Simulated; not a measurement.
# Bi2K2F11, r2SCAN: a self-consistent calculation at fixed positions

Program: an electronic-structure code (development build), plane waves with its own PAW datasets. The cell is a crystal's, with a point defect. It was generated, and needn't be a real material.

## Input

Lengths are in Å, energies in eV and positions fractional. Keys for the starting density, mixing and convergence are left out.

```yaml
crystal:
  lattice:
    - [5.233828, 0.058617, 0.013817]
    - [0.058617, 5.371761, -0.029704]
    - [0.026512, -0.056997, 10.259011]
  atoms:
    - { symbol: Bi, position: [0.001744, 0.008834, 0.237809] }
    - { symbol: Bi, position: [0.0065, 0.998504, 0.742463] }
    - { symbol: K, position: [0.508554, 0.494231, 0.019614] }
    - { symbol: K, position: [0.484069, 0.485198, 0.509265] }
    - { symbol: F, position: [0.288505, 0.719761, 0.246709] }
    - { symbol: F, position: [0.726769, 0.714591, 0.728138] }
    - { symbol: F, position: [0.696563, 0.277537, 0.255525] }
    - { symbol: F, position: [0.318333, 0.265243, 0.745152] }
    - { symbol: F, position: [0.110372, 0.732941, 0.892784] }
    - { symbol: F, position: [0.708722, 0.858698, 0.102929] }
    - { symbol: F, position: [0.8931, 0.286103, 0.901818] }
    - { symbol: F, position: [0.720055, 0.127084, 0.626638] }
    - { symbol: F, position: [0.86976, 0.727217, 0.386217] }
    - { symbol: F, position: [0.296389, 0.885848, 0.614929] }
    - { symbol: F, position: [0.1329, 0.253591, 0.390267] }
kpoints:
  mp_grid: { grid: [4, 4, 2], shift: [0.5, 0.5, 0.5] }
magnetization:
  spin_polarized: true
scf:
  occupations: { method: gaussian, width: 0.0103 }
hamiltonian:
  pseudopotentials: { kind: paw }
  xc: r2scan
basis:
  ecutwfc: 500
```

## Result

- Free energy: -36814.7630 eV per cell, -2454.3175 eV per atom (its zero depends on the PAW datasets)
- Energy extrapolated to zero smearing: -36814.7630 eV per cell
- Valence electrons: 125
- k-points at the start of the run: 16
- Spin: collinear
- Total spin moment of the cell: about 1.0 μB

Electrons near each atom are the smooth valence density's integral over a sphere (radii in Å: Bi 1.40, K 1.40, F 0.96). The spheres may overlap, only waves up to 11 Å⁻¹ are summed, and the values aren't ionic charges. The spin moments are the program's own, from other spheres that don't overlap.

| Atom | Electrons | Spin moment, μB |
|---|---|---|
| Bi 1 | 12.55 | 0.08 |
| Bi 2 | 12.63 | 0.00 |
| K 3 | 7.83 | 0.00 |
| K 4 | 7.83 | 0.00 |
| F 5 | 6.64 | 0.24 |
| F 6 | 6.64 | 0.00 |
| F 7 | 6.66 | 0.17 |
| F 8 | 6.62 | 0.00 |
| F 9 | 6.63 | 0.00 |
| F 10 | 6.66 | 0.17 |
| F 11 | 6.61 | 0.00 |
| F 12 | 6.68 | 0.00 |
| F 13 | 6.64 | 0.04 |
| F 14 | 6.67 | 0.00 |
| F 15 | 6.65 | 0.17 |

Long-wave Fourier components of the smooth valence density, as its integral over the cell times exp(-iG·r), in electrons:

| h k l | d, Å | Re | Im |
|---|---|---|---|
| 0 0 1 | 10.258 | -4.99 | 4.08 |
| 0 1 0 | 5.370 | 14.5 | 3.30 |
| 1 0 0 | 5.233 | 15.4 | 5.91 |
| 0 0 2 | 5.129 | -26.1 | -0.95 |
| 0 1 -1 | 4.780 | -6.62 | 0.03 |
| 0 1 1 | 4.736 | -1.08 | 8.17 |
| 1 0 1 | 4.672 | 6.25 | 5.16 |
| 1 0 -1 | 4.651 | -0.66 | 5.71 |
| 1 1 0 | 3.790 | 28.6 | 2.69 |
| 0 1 -2 | 3.730 | -30.8 | 16.1 |
| 1 -1 0 | 3.707 | 23.8 | 0.59 |
| 0 1 2 | 3.689 | -19.4 | -14.1 |
| 1 0 2 | 3.673 | -13.0 | 22.6 |
| 1 0 -2 | 3.653 | -26.3 | -20.5 |

This state isn't known to be the ground state.
